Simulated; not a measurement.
# O2Cu2Rb2, PBE +U: a self-consistent calculation at fixed positions

Program: an electronic-structure code (development build), plane waves with its own PAW datasets. The cell is a known structure type with other elements put in, at an estimated volume. It was generated, and needn't be a real material.

## Input

Lengths are in Å, energies in eV and positions fractional. Keys for the starting density, mixing and convergence are left out.

```yaml
crystal:
  lattice:
    - [5.8535787, 0.0, 0.0]
    - [2.92678935, -5.07958474, 0.0]
    - [0.0, 0.0, -5.04683824]
  atoms:
    - { symbol: O, position: [0.8739, 0.2522, 0.75] }
    - { symbol: O, position: [0.1261, 0.7478, 0.25] }
    - { symbol: Cu, position: [0.0, 0.0, 0.0] }
    - { symbol: Cu, position: [0.0, 0.0, 0.5] }
    - { symbol: Rb, position: [0.3285, 0.343, 0.75] }
    - { symbol: Rb, position: [0.6715, 0.657, 0.25] }
kpoints:
  mp_grid: { grid: [4, 4, 4], shift: [0.0, 0.0, 0.0] }
magnetization:
  spin_polarized: true
scf:
  occupations: { method: cold, width: 0.0515 }
hamiltonian:
  pseudopotentials: { kind: paw }
  xc: pbe
  hubbard:
    projectors: all-electron-ortho-atomic
    sites:
      - { species: Cu, l: d, u_eff: 3.93 }
      - { species: O, l: p, u_eff: 0.0 }
    v: [{ species: [Cu, O], l: [d, p], v: 1.32, r_cut: 2.158 }]
basis:
  ecutwfc: 420
```

## Result

- Free energy: -20919.5878 eV per cell, -3486.5980 eV per atom (its zero depends on the PAW datasets)
- Energy extrapolated to zero smearing: -20919.5878 eV per cell
- Valence electrons: 68
- k-points at the start of the run: 21
- Spin: collinear, with every site's spin moment under 0.01 μB

Electrons near each atom are the smooth valence density's integral over a sphere (radii in Å: O 0.95, Cu 1.40, Rb 1.40). The spheres may overlap, only waves up to 11 Å⁻¹ are summed, and the values aren't ionic charges.

| Atom | Electrons |
|---|---|
| O 1 | 5.66 |
| O 2 | 5.66 |
| Cu 3 | 19.34 |
| Cu 4 | 19.34 |
| Rb 5 | 7.44 |
| Rb 6 | 7.44 |

Long-wave Fourier components of the smooth valence density, as the integral over the cell of the density times exp(-iG·r), in electrons:

| h k l | d, Å | Re | Im |
|---|---|---|---|
| 0 1 0 | 5.080 | 26.8 | 0.00 |
| 1 0 0 | 5.072 | 36.0 | 0.00 |
| 1 1 0 | 5.072 | 36.0 | 0.00 |
| 0 1 1 | 3.580 | 18.5 | 0.00 |
| 0 1 -1 | 3.580 | -18.5 | 0.00 |
| 1 0 1 | 3.578 | 1.86 | 0.00 |
| 1 0 -1 | 3.578 | -1.86 | 0.00 |
| 1 1 1 | 3.578 | -1.86 | 0.00 |
| 1 1 -1 | 3.578 | 1.86 | 0.00 |
| 1 2 0 | 2.931 | 30.4 | 0.00 |
| 1 -1 0 | 2.931 | 30.4 | 0.00 |
| 2 1 0 | 2.927 | 45.5 | 0.00 |
| 0 2 0 | 2.540 | 16.3 | 0.00 |
| 2 0 0 | 2.536 | 22.9 | 0.00 |

This state isn't known to be the ground state.
